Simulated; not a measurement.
# Bi4Th2, PBEsol with spin-orbit coupling: a self-consistent calculation at fixed positions

Program: an electronic-structure code (development build), plane waves with its own PAW datasets. The cell is a known structure type with other elements put in, at an estimated volume. It was generated, and needn't be a real material.

## Input

Lengths are in Å, energies in eV and positions fractional. Keys for the starting density, mixing and convergence are left out.

```yaml
crystal:
  lattice:
    - [4.46406, 0.0, 0.0]
    - [0.0, 4.46406, 0.0]
    - [0.0, 0.0, 9.40601]
  atoms:
    - { symbol: Bi, position: [0.0, 0.0, 0.0] }
    - { symbol: Bi, position: [0.5, 0.5, 0.0] }
    - { symbol: Th, position: [0.0, 0.5, 0.275] }
    - { symbol: Th, position: [0.5, 0.0, 0.725] }
    - { symbol: Bi, position: [0.0, 0.5, 0.637] }
    - { symbol: Bi, position: [0.5, 0.0, 0.363] }
kpoints:
  mp_grid: { grid: [4, 4, 2], shift: [0.5, 0.5, 0.5] }
magnetization:
  noncollinear: true
  spin_orbit: true
scf:
  occupations: { method: fermi_dirac }
hamiltonian:
  pseudopotentials: { kind: paw_fr }
  xc: pbesol
basis:
  ecutwfc: 420
```

## Result

- Free energy: -75390.4912 eV per cell, -12565.0819 eV per atom (its zero depends on the PAW datasets)
- Energy extrapolated to zero smearing: -75390.4135 eV per cell
- Valence electrons: 84
- k-points at the start of the run: 3
- Spin: spinor wavefunctions, with every site's spin moment under 0.01 μB

Electrons near each atom are the smooth valence density's integral over a sphere (radii in Å: Bi 1.40, Th 1.40). The spheres may overlap, only waves up to 11 Å⁻¹ are summed, and the values aren't ionic charges.

| Atom | Electrons |
|---|---|
| Bi 1 | 12.99 |
| Bi 2 | 12.99 |
| Th 3 | 8.48 |
| Th 4 | 8.48 |
| Bi 5 | 13.06 |
| Bi 6 | 13.06 |

Long-wave Fourier components of the smooth valence density, as its integral over the cell times exp(-iG·r), in electrons:

| h k l | d, Å | Re | Im |
|---|---|---|---|
| 0 0 1 | 9.406 | 6.34 | 0.00 |
| 0 0 2 | 4.703 | 5.37 | 0.00 |
| 0 1 1 | 4.033 | 0.00 | -3.68 |
| 0 1 -1 | 4.033 | 0.00 | 3.68 |
| 1 0 1 | 4.033 | 0.00 | 3.68 |
| 1 0 -1 | 4.033 | 0.00 | -3.68 |
| 0 1 2 | 3.238 | 0.00 | 14.4 |
| 0 1 -2 | 3.238 | 0.00 | -14.4 |
| 1 0 2 | 3.238 | 0.00 | -14.4 |
| 1 0 -2 | 3.238 | 0.00 | 14.4 |
| 1 1 0 | 3.157 | -8.24 | 0.00 |
| 1 -1 0 | 3.157 | -8.24 | 0.00 |
| 0 0 3 | 3.135 | 34.3 | 0.00 |
| 1 1 1 | 2.993 | 27.2 | 0.00 |

This state isn't known to be the ground state.
